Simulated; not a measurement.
# SeEu, r2SCAN: a self-consistent calculation at fixed positions

Program: an electronic-structure code (development build), plane waves with its own PAW datasets. The cell is strained, with displaced atoms. It was generated, and needn't be a real material.

## Input

Lengths are in Å, energies in eV and positions fractional. Keys for the starting density, mixing and convergence are left out.

```yaml
crystal:
  lattice:
    - [-0.004515, 3.052054, 3.053751]
    - [3.051374, -0.005171, 3.054406]
    - [3.048173, 3.049509, -0.00197]
  atoms:
    - { symbol: Se, position: [0.487117, 0.49757, 0.521043] }
    - { symbol: Eu, position: [0.96384, 0.940884, 0.064841] }
kpoints:
  mp_grid: { grid: [5, 5, 5], shift: [0.5, 0.5, 0.5] }
magnetization:
  spin_polarized: false
scf:
  occupations: { method: fermi_dirac }
  lower_state_search: standard
hamiltonian:
  pseudopotentials: { kind: paw }
  xc: r2scan
basis:
  ecutwfc: 500
```

## Result

- Free energy: -14255.2590 eV per cell, -7127.6295 eV per atom (its zero depends on the PAW datasets)
- Energy extrapolated to zero smearing: -14255.1877 eV per cell
- Valence electrons: 33
- k-points at the start of the run: 63
- Spin: not polarised

Electrons near each atom are the smooth valence density's integral over a sphere (radii in Å: Se 1.40, Eu 1.40). The spheres may overlap, only waves up to 11 Å⁻¹ are summed, and the values aren't ionic charges.

| Atom | Electrons |
|---|---|
| Se 1 | 15.15 |
| Eu 2 | 14.74 |

Long-wave Fourier components of the smooth valence density, as the integral over the cell of the density times exp(-iG·r), in electrons:

| h k l | d, Å | Re | Im |
|---|---|---|---|
| 0 1 0 | 3.529 | -1.83 | 3.82 |
| 1 0 0 | 3.528 | -1.33 | 1.51 |
| 0 0 1 | 3.524 | -1.88 | -2.78 |
| 1 1 1 | 3.521 | -1.28 | 2.53 |
| 1 1 0 | 3.055 | 19.1 | 6.59 |
| 1 0 1 | 3.053 | 20.7 | -2.33 |
| 0 1 1 | 3.052 | 20.8 | -1.65 |
| 1 -1 0 | 2.161 | 15.0 | -0.41 |
| 0 1 -1 | 2.161 | 13.0 | 5.94 |
| 1 0 -1 | 2.160 | 13.6 | 5.73 |
| 2 1 1 | 2.159 | 14.5 | 3.09 |
| 1 2 1 | 2.159 | 14.0 | 3.40 |
| 1 1 2 | 2.156 | 14.8 | -2.83 |
| 1 -1 1 | 1.843 | -2.62 | -2.28 |

This state isn't known to be the ground state. Spin polarisation was switched off, and a magnetic state may lie much lower.
